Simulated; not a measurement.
# GeCaO4Li2, r2SCAN: a self-consistent calculation at fixed positions

Program: an electronic-structure code (development build), plane waves with its own PAW datasets. The cell is a known structure type with other elements put in, at an estimated volume. It was generated, and needn't be a real material.

## Input

Lengths are in Å, energies in eV and positions fractional. Keys for the starting density, mixing and convergence are left out.

```yaml
crystal:
  lattice:
    - [-2.571496, 2.571496, 3.304681]
    - [2.571496, -2.571496, 3.304681]
    - [2.571496, 2.571496, -3.304681]
  atoms:
    - { symbol: Ge, position: [0.0, 0.0, 0.0] }
    - { symbol: Ca, position: [0.5, 0.5, 0.0] }
    - { symbol: O, position: [0.331, 0.331, 0.378] }
    - { symbol: O, position: [0.669, 0.047, 0.0] }
    - { symbol: O, position: [0.953, 0.953, 0.622] }
    - { symbol: O, position: [0.047, 0.669, 0.0] }
    - { symbol: Li, position: [0.75, 0.25, 0.5] }
    - { symbol: Li, position: [0.25, 0.75, 0.5] }
kpoints:
  mp_grid: { grid: [5, 5, 5], shift: [0.5, 0.5, 0.5] }
magnetization:
  spin_polarized: false
scf:
  occupations: { method: fermi_dirac, width: 0.0253 }
  lower_state_search: "off"
hamiltonian:
  pseudopotentials: { kind: paw }
  xc: r2scan
basis:
  ecutwfc: 500
```

## Result

- Free energy: -8817.6234 eV per cell, -1102.2029 eV per atom (its zero depends on the PAW datasets)
- Energy extrapolated to zero smearing: -8817.6234 eV per cell
- Valence electrons: 54
- k-points at the start of the run: 18
- Spin: not polarised

Electrons near each atom are the smooth valence density's integral over a sphere (radii in Å: Ge 1.40, Ca 1.40, O 0.95, Li 1.40). The spheres may overlap, only waves up to 11 Å⁻¹ are summed, and the values aren't ionic charges.

| Atom | Electrons |
|---|---|
| Ge 1 | 16.41 |
| Ca 2 | 8.43 |
| O 3 | 5.88 |
| O 4 | 5.88 |
| O 5 | 5.88 |
| O 6 | 5.88 |
| Li 7 | 3.55 |
| Li 8 | 3.55 |

Long-wave Fourier components of the smooth valence density, as its integral over the cell times exp(-iG·r), in electrons:

| h k l | d, Å | Re | Im |
|---|---|---|---|
| 0 1 0 | 4.059 | 8.96 | 0.00 |
| 0 1 -1 | 4.059 | 8.96 | 0.00 |
| 1 0 0 | 4.059 | 8.96 | 0.00 |
| 1 0 -1 | 4.059 | 8.96 | 0.00 |
| 0 0 1 | 3.637 | 15.6 | 0.00 |
| 1 -1 0 | 3.637 | 15.6 | 0.00 |
| 1 1 -1 | 3.305 | 7.87 | 0.00 |
| 1 -1 1 | 2.571 | 5.23 | 0.00 |
| 1 -1 -1 | 2.571 | 5.23 | 0.00 |
| 0 2 -1 | 2.446 | 16.0 | -13.2 |
| 1 1 0 | 2.446 | 16.0 | 13.2 |
| 1 1 -2 | 2.446 | 16.0 | 13.2 |
| 2 0 -1 | 2.446 | 16.0 | -13.2 |
| 2 -1 0 | 2.172 | 1.44 | -6.89 |

This state isn't known to be the ground state.
